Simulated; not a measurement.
# KI2F7, r2SCAN: a self-consistent calculation at fixed positions

Program: an electronic-structure code (development build), plane waves with its own PAW datasets. The cell is a known structure type with other elements put in, at an estimated volume. It was generated, and needn't be a real material.

## Input

Lengths are in Å, energies in eV and positions fractional. Keys for the starting density, mixing and convergence are left out.

```yaml
crystal:
  lattice:
    - [6.95307, 0.0, 0.0]
    - [0.0, 4.491589, 0.0]
    - [-2.998149, 0.0, 6.16349]
  atoms:
    - { symbol: K, position: [0.5, 0.5, 0.0] }
    - { symbol: I, position: [0.1922, 0.0, 0.3088] }
    - { symbol: I, position: [0.8078, 0.0, 0.6912] }
    - { symbol: F, position: [0.543, 0.0, 0.329] }
    - { symbol: F, position: [0.457, 0.0, 0.671] }
    - { symbol: F, position: [0.1674, 0.0, 0.9546] }
    - { symbol: F, position: [0.8326, 0.0, 0.0454] }
    - { symbol: F, position: [0.2112, 0.5, 0.2932] }
    - { symbol: F, position: [0.7888, 0.5, 0.7068] }
    - { symbol: F, position: [0.0, 0.8928, 0.5] }
kpoints:
  mp_grid: { grid: [3, 4, 3], shift: [0.0, 0.0, 0.0] }
magnetization:
  spin_polarized: false
scf:
  occupations: { method: fermi_dirac, width: 0.0176 }
  lower_state_search: "off"
hamiltonian:
  pseudopotentials: { kind: paw }
  xc: r2scan
basis:
  ecutwfc: 500
```

## Result

- Free energy: -22258.9713 eV per cell, -2225.8971 eV per atom (its zero depends on the PAW datasets)
- Energy extrapolated to zero smearing: -22258.9660 eV per cell
- Valence electrons: 92
- k-points at the start of the run: 15
- Spin: not polarised

Electrons near each atom are the smooth valence density's integral over a sphere (radii in Å: K 1.40, I 1.40, F 0.96). The spheres may overlap, only waves up to 11 Å⁻¹ are summed, and the values aren't ionic charges.

| Atom | Electrons |
|---|---|
| K 1 | 7.76 |
| I 2 | 14.68 |
| I 3 | 14.68 |
| F 4 | 6.64 |
| F 5 | 6.64 |
| F 6 | 6.64 |
| F 7 | 6.64 |
| F 8 | 6.65 |
| F 9 | 6.65 |
| F 10 | 6.64 |

Long-wave Fourier components of the smooth valence density, as its integral over the cell times exp(-iG·r), in electrons:

| h k l | d, Å | Re | Im |
|---|---|---|---|
| 1 0 0 | 6.253 | 6.43 | 0.00 |
| 0 0 1 | 6.163 | -6.74 | 0.00 |
| 1 0 -1 | 5.852 | 24.6 | 0.00 |
| 0 1 0 | 4.492 | 36.7 | 3.96 |
| 1 0 1 | 3.661 | -29.7 | 0.00 |
| 1 1 0 | 3.648 | 10.1 | 3.69 |
| 1 -1 0 | 3.648 | 10.1 | -3.69 |
| 0 1 1 | 3.630 | -9.71 | -3.68 |
| 0 1 -1 | 3.630 | -9.71 | -3.68 |
| 1 1 -1 | 3.563 | 12.8 | -3.67 |
| 1 -1 -1 | 3.563 | 12.8 | 3.67 |
| 2 0 -1 | 3.466 | 19.3 | 0.00 |
| 1 0 -2 | 3.421 | -19.2 | 0.00 |
| 2 0 0 | 3.126 | -10.4 | 0.00 |

This state isn't known to be the ground state.
